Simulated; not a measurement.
# F11NaZr2Ag, PBE: a self-consistent calculation at fixed positions

Program: an electronic-structure code (development build), plane waves with its own PAW datasets. The cell is strained, with displaced atoms. It was generated, and needn't be a real material.

## Input

Lengths are in Å, energies in eV and positions fractional. Keys for the starting density, mixing and convergence are left out.

```yaml
crystal:
  lattice:
    - [7.80369, -0.006697, 0.011106]
    - [-0.661529, 5.630914, -0.004229]
    - [-2.134703, -1.874579, 5.040465]
  atoms:
    - { symbol: F, position: [0.344331, 0.722852, 0.605311] }
    - { symbol: F, position: [0.668355, 0.286112, 0.390368] }
    - { symbol: F, position: [0.007138, 0.317748, 0.316207] }
    - { symbol: F, position: [0.985255, 0.659399, 0.662168] }
    - { symbol: Na, position: [0.025533, 0.022613, 0.006917] }
    - { symbol: F, position: [0.543968, 0.509637, 0.037662] }
    - { symbol: F, position: [0.301212, 0.242994, 0.552806] }
    - { symbol: F, position: [0.698519, 0.766484, 0.448959] }
    - { symbol: Zr, position: [0.230672, 0.499372, 0.731265] }
    - { symbol: Zr, position: [0.773412, 0.492999, 0.264122] }
    - { symbol: F, position: [0.114661, 0.249102, 0.836628] }
    - { symbol: F, position: [0.872607, 0.698631, 0.136794] }
    - { symbol: F, position: [0.743141, 0.192116, 0.925083] }
    - { symbol: F, position: [0.290995, 0.813853, 0.078281] }
    - { symbol: Ag, position: [0.511113, 0.003983, 0.495045] }
kpoints:
  mp_grid: { grid: [3, 4, 4], shift: [0.0, 0.5, 0.0] }
magnetization:
  spin_polarized: false
scf:
  occupations: { method: fermi_dirac }
  lower_state_search: "off"
hamiltonian:
  pseudopotentials: { kind: paw }
  xc: pbe
basis:
  ecutwfc: 420
```

## Result

- Free energy: -26349.0918 eV per cell, -1756.6061 eV per atom (its zero depends on the PAW datasets)
- Energy extrapolated to zero smearing: -26348.9951 eV per cell
- Valence electrons: 129
- k-points at the start of the run: 24
- Spin: not polarised

Electrons near each atom are the smooth valence density's integral over a sphere (radii in Å: F 0.96, Na 1.40, Zr 1.40, Ag 1.40). The spheres may overlap, only waves up to 11 Å⁻¹ are summed, and the values aren't ionic charges.

| Atom | Electrons |
|---|---|
| F 1 | 6.76 |
| F 2 | 6.83 |
| F 3 | 6.76 |
| F 4 | 6.76 |
| Na 5 | 8.49 |
| F 6 | 6.85 |
| F 7 | 6.82 |
| F 8 | 6.79 |
| Zr 9 | 10.79 |
| Zr 10 | 11.76 |
| F 11 | 6.76 |
| F 12 | 6.84 |
| F 13 | 6.68 |
| F 14 | 6.70 |
| Ag 15 | 17.75 |

Long-wave Fourier components of the smooth valence density, as its integral over the cell times exp(-iG·r), in electrons:

| h k l | d, Å | Re | Im |
|---|---|---|---|
| 1 0 0 | 7.034 | -2.91 | 3.04 |
| 1 0 -1 | 5.280 | -4.82 | -1.82 |
| 0 1 0 | 5.276 | -5.36 | -2.36 |
| 0 0 1 | 5.042 | -12.9 | -2.40 |
| 1 -1 0 | 4.831 | -12.5 | 0.17 |
| 0 1 -1 | 4.518 | -7.16 | -2.24 |
| 1 1 -1 | 4.123 | 56.8 | -6.30 |
| 1 1 0 | 3.795 | -9.28 | -7.25 |
| 2 0 -1 | 3.705 | -6.48 | 0.20 |
| 1 -1 1 | 3.545 | 2.27 | -1.64 |
| 2 0 0 | 3.517 | -1.17 | -3.55 |
| 1 0 1 | 3.467 | 45.1 | 2.31 |
| 1 -1 -1 | 3.435 | 35.2 | -3.08 |
| 2 -1 0 | 3.330 | 37.3 | -2.08 |

This state isn't known to be the ground state.
